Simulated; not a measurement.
# Sc2Al2O2C, r2SCAN: a self-consistent calculation at fixed positions

Program: an electronic-structure code (development build), plane waves with its own PAW datasets. The cell is a crystal's, with a point defect. It was generated, and needn't be a real material.

## Input

Lengths are in Å, energies in eV and positions fractional. Keys for the starting density, mixing and convergence are left out.

```yaml
crystal:
  lattice:
    - [1.694801, 2.867449, 0.052925]
    - [-1.615414, 2.821615, 0.075574]
    - [-0.096209, -1.667894, 9.837786]
  atoms:
    - { symbol: Sc, position: [0.004799, 0.995808, 0.011917] }
    - { symbol: Sc, position: [0.534807, 0.44496, 0.49034] }
    - { symbol: Al, position: [0.722831, 0.749484, 0.202232] }
    - { symbol: Al, position: [0.26877, 0.256341, 0.777112] }
    - { symbol: O, position: [0.206326, 0.234851, 0.620285] }
    - { symbol: O, position: [0.803824, 0.784907, 0.418536] }
    - { symbol: C, position: [0.439175, 0.401187, 0.144239] }
kpoints:
  mp_grid: { grid: [6, 6, 2], shift: [0.0, 0.5, 0.0] }
magnetization:
  spin_polarized: false
scf:
  occupations: { method: cold, width: 0.0482 }
  lower_state_search: "off"
hamiltonian:
  pseudopotentials: { kind: paw }
  xc: r2scan
basis:
  ecutwfc: 500
```

## Result

- Free energy: -6756.8794 eV per cell, -965.2685 eV per atom (its zero depends on the PAW datasets)
- Energy extrapolated to zero smearing: -6756.8792 eV per cell
- Valence electrons: 44
- k-points at the start of the run: 36
- Spin: not polarised

Electrons near each atom are the smooth valence density's integral over a sphere (radii in Å: Sc 1.40, Al 1.40, O 0.95, C 1.06). The spheres may overlap, only waves up to 11 Å⁻¹ are summed, and the values aren't ionic charges.

| Atom | Electrons |
|---|---|
| Sc 1 | 9.91 |
| Sc 2 | 10.04 |
| Al 3 | 3.05 |
| Al 4 | 3.41 |
| O 5 | 5.91 |
| O 6 | 5.84 |
| C 7 | 4.07 |

Long-wave Fourier components of the smooth valence density, as its integral over the cell times exp(-iG·r), in electrons:

| h k l | d, Å | Re | Im |
|---|---|---|---|
| 0 0 1 | 9.872 | -5.64 | -3.15 |
| 0 0 2 | 4.936 | 16.5 | -4.72 |
| 0 0 3 | 3.291 | -0.80 | -5.11 |
| 1 0 0 | 2.885 | 0.49 | 0.17 |
| 1 0 -1 | 2.836 | 3.30 | -4.30 |
| 0 1 0 | 2.822 | -0.17 | -3.33 |
| 1 1 -1 | 2.816 | 3.27 | 2.39 |
| 1 1 0 | 2.815 | 4.72 | 3.41 |
| 0 1 -1 | 2.757 | 4.64 | -0.34 |
| 1 0 1 | 2.706 | 12.7 | -0.62 |
| 0 1 1 | 2.671 | 13.1 | 1.98 |
| 1 1 -2 | 2.613 | 10.7 | 1.63 |
| 1 1 1 | 2.609 | 10.0 | -3.18 |
| 1 0 -2 | 2.591 | 9.42 | 2.57 |

This state isn't known to be the ground state.
